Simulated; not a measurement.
# Te4Rh6, a composed functional: a self-consistent calculation at fixed positions

Program: an electronic-structure code (development build), plane waves with its own PAW datasets. The cell is a slab in vacuum. It was generated, and needn't be a real material.

## Input

Lengths are in Å, energies in eV and positions fractional. Keys for the starting density, mixing and convergence are left out.

```yaml
crystal:
  lattice:
    - [7.720052, 0.0, 0.0]
    - [-0.127428, 3.460972, 0.0]
    - [0.0, 0.0, 15.003764]
  atoms:
    - { symbol: Te, position: [0.76983, 0.450795, 0.294452] }
    - { symbol: Te, position: [0.236021, 0.9075, 0.284566] }
    - { symbol: Rh, position: [0.918562, 0.911964, 0.357437] }
    - { symbol: Rh, position: [0.042185, 0.442323, 0.198844] }
    - { symbol: Rh, position: [0.418779, 0.40745, 0.225781] }
    - { symbol: Rh, position: [0.536092, 0.92694, 0.366381] }
    - { symbol: Te, position: [0.984349, 0.935303, 0.070053] }
    - { symbol: Te, position: [0.506978, 0.877989, 0.071936] }
    - { symbol: Rh, position: [0.759762, 0.418974, 0.10104] }
    - { symbol: Rh, position: [0.234019, 0.400265, 0.049711] }
kpoints:
  mp_grid: { grid: [3, 5, 1], shift: [0.5, 0.0, 0.0] }
magnetization:
  spin_polarized: false
scf:
  occupations: { method: fermi_dirac }
  lower_state_search: "off"
hamiltonian:
  pseudopotentials: { kind: paw }
  xc:
    exchange: { pbe: { weight: 1.0, kappa: 0.876, mu: 0.1137 } }
    correlation: { pbe: { weight: 1.0, beta: 0.0387 } }
basis:
  ecutwfc: 420
```

## Result

- Free energy: -65593.7560 eV per cell, -6559.3756 eV per atom (its zero depends on the PAW datasets)
- Energy extrapolated to zero smearing: -65593.6260 eV per cell
- Valence electrons: 166
- k-points at the start of the run: 8
- Spin: not polarised

Electrons near each atom are the smooth valence density's integral over a sphere (radii in Å: Te 1.40, Rh 1.40). The spheres may overlap, only waves up to 11 Å⁻¹ are summed, and the values aren't ionic charges.

| Atom | Electrons |
|---|---|
| Te 1 | 14.73 |
| Te 2 | 14.53 |
| Rh 3 | 16.71 |
| Rh 4 | 16.62 |
| Rh 5 | 16.49 |
| Rh 6 | 16.11 |
| Te 7 | 14.44 |
| Te 8 | 14.17 |
| Rh 9 | 16.54 |
| Rh 10 | 16.29 |

Long-wave Fourier components of the smooth valence density, as its integral over the cell times exp(-iG·r), in electrons:

| h k l | d, Å | Re | Im |
|---|---|---|---|
| 0 0 1 | 15.004 | 36.0 | -116 |
| 1 0 0 | 7.715 | 5.37 | 1.51 |
| 0 0 2 | 7.502 | -22.5 | -16.1 |
| 1 0 1 | 6.861 | 8.02 | -14.6 |
| 1 0 -1 | 6.861 | 3.61 | -6.85 |
| 1 0 2 | 5.378 | -10.4 | -4.00 |
| 1 0 -2 | 5.378 | 8.10 | 9.00 |
| 0 0 3 | 5.001 | 33.4 | -24.7 |
| 1 0 3 | 4.197 | 14.4 | 3.36 |
| 1 0 -3 | 4.197 | -20.3 | 4.39 |
| 2 0 0 | 3.857 | 10.6 | 10.8 |
| 0 0 4 | 3.751 | -8.93 | -48.0 |
| 2 0 1 | 3.736 | 6.40 | -11.3 |
| 2 0 -1 | 3.736 | -14.1 | 3.65 |

This state isn't known to be the ground state.
